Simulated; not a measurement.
# Si2NdCo2, r2SCAN +U: a self-consistent calculation at fixed positions

Program: an electronic-structure code (development build), plane waves with its own PAW datasets. The cell matches entry 1521865 of the Crystallography Open Database, at 1.003 times its volume per atom.

## Input

Lengths are in Å, energies in eV and positions fractional. Keys for the starting density, mixing and convergence are left out.

```yaml
crystal:
  lattice:
    - [-1.98180411, 1.98180411, 4.95951483]
    - [1.98180411, -1.98180411, 4.95951483]
    - [1.98180411, 1.98180411, -4.95951483]
  atoms:
    - { symbol: Si, position: [0.38, 0.38, 0.0] }
    - { symbol: Si, position: [0.62, 0.62, 0.0] }
    - { symbol: Nd, position: [0.0, 0.0, 0.0], spin: 3.0 }
    - { symbol: Co, position: [0.75, 0.25, 0.5], spin: 3.0 }
    - { symbol: Co, position: [0.25, 0.75, 0.5], spin: 3.0 }
kpoints:
  mp_grid: { grid: [5, 5, 6], shift: [0.5, 0.5, 0.0] }
magnetization:
  spin_polarized: true
scf:
  occupations: { method: fermi_dirac }
hamiltonian:
  pseudopotentials: { kind: paw }
  xc: r2scan
  hubbard:
    projectors: all-electron-ortho-atomic
    sites:
      - { species: Co, l: d, u_eff: 5.69 }
      - { species: Nd, l: f, u_eff: 4.87 }
basis:
  ecutwfc: 500
```

## Result

- Free energy: -18884.7129 eV per cell, -3776.9426 eV per atom (its zero depends on the PAW datasets)
- Energy extrapolated to zero smearing: -18884.6898 eV per cell
- Valence electrons: 56
- k-points at the start of the run: 76 (the crystal's symmetry wasn't imposed)
- Spin: collinear
- Total spin moment of the cell: about 3.1 μB

Electrons near each atom are the smooth valence density's integral over a sphere (radii in Å: Si 1.40, Nd 1.40, Co 1.39). The spheres may overlap, only waves up to 11 Å⁻¹ are summed, and the values aren't ionic charges. The spin moments are the program's own, from other spheres that don't overlap.

| Atom | Electrons | Spin moment, μB |
|---|---|---|
| Si 1 | 3.76 | -0.02 |
| Si 2 | 3.76 | -0.02 |
| Nd 3 | 11.58 | 3.03 |
| Co 4 | 16.81 | 1.83 |
| Co 5 | 16.81 | -1.85 |

Long-wave Fourier components of the smooth valence density, as its integral over the cell times exp(-iG·r), in electrons:

| h k l | d, Å | Re | Im |
|---|---|---|---|
| 1 1 -1 | 4.960 | -19.6 | 0.00 |
| 0 1 0 | 3.681 | 5.61 | 0.00 |
| 0 1 -1 | 3.681 | 5.61 | 0.00 |
| 1 0 0 | 3.681 | 5.61 | 0.00 |
| 1 0 -1 | 3.681 | 5.61 | 0.00 |
| 0 0 1 | 2.803 | -16.7 | 0.00 |
| 1 -1 0 | 2.803 | -16.7 | 0.00 |
| 1 2 -2 | 2.539 | 5.81 | 0.00 |
| 1 2 -1 | 2.539 | 5.81 | 0.00 |
| 2 1 -2 | 2.539 | 5.81 | 0.00 |
| 2 1 -1 | 2.539 | 5.81 | 0.00 |
| 2 2 -2 | 2.480 | 26.3 | 0.00 |
| 0 2 -1 | 2.440 | 27.1 | 0.00 |
| 1 1 0 | 2.440 | 27.1 | 0.00 |

This state isn't known to be the ground state. An open f shell has many self-consistent states, and a run often ends in a higher one.
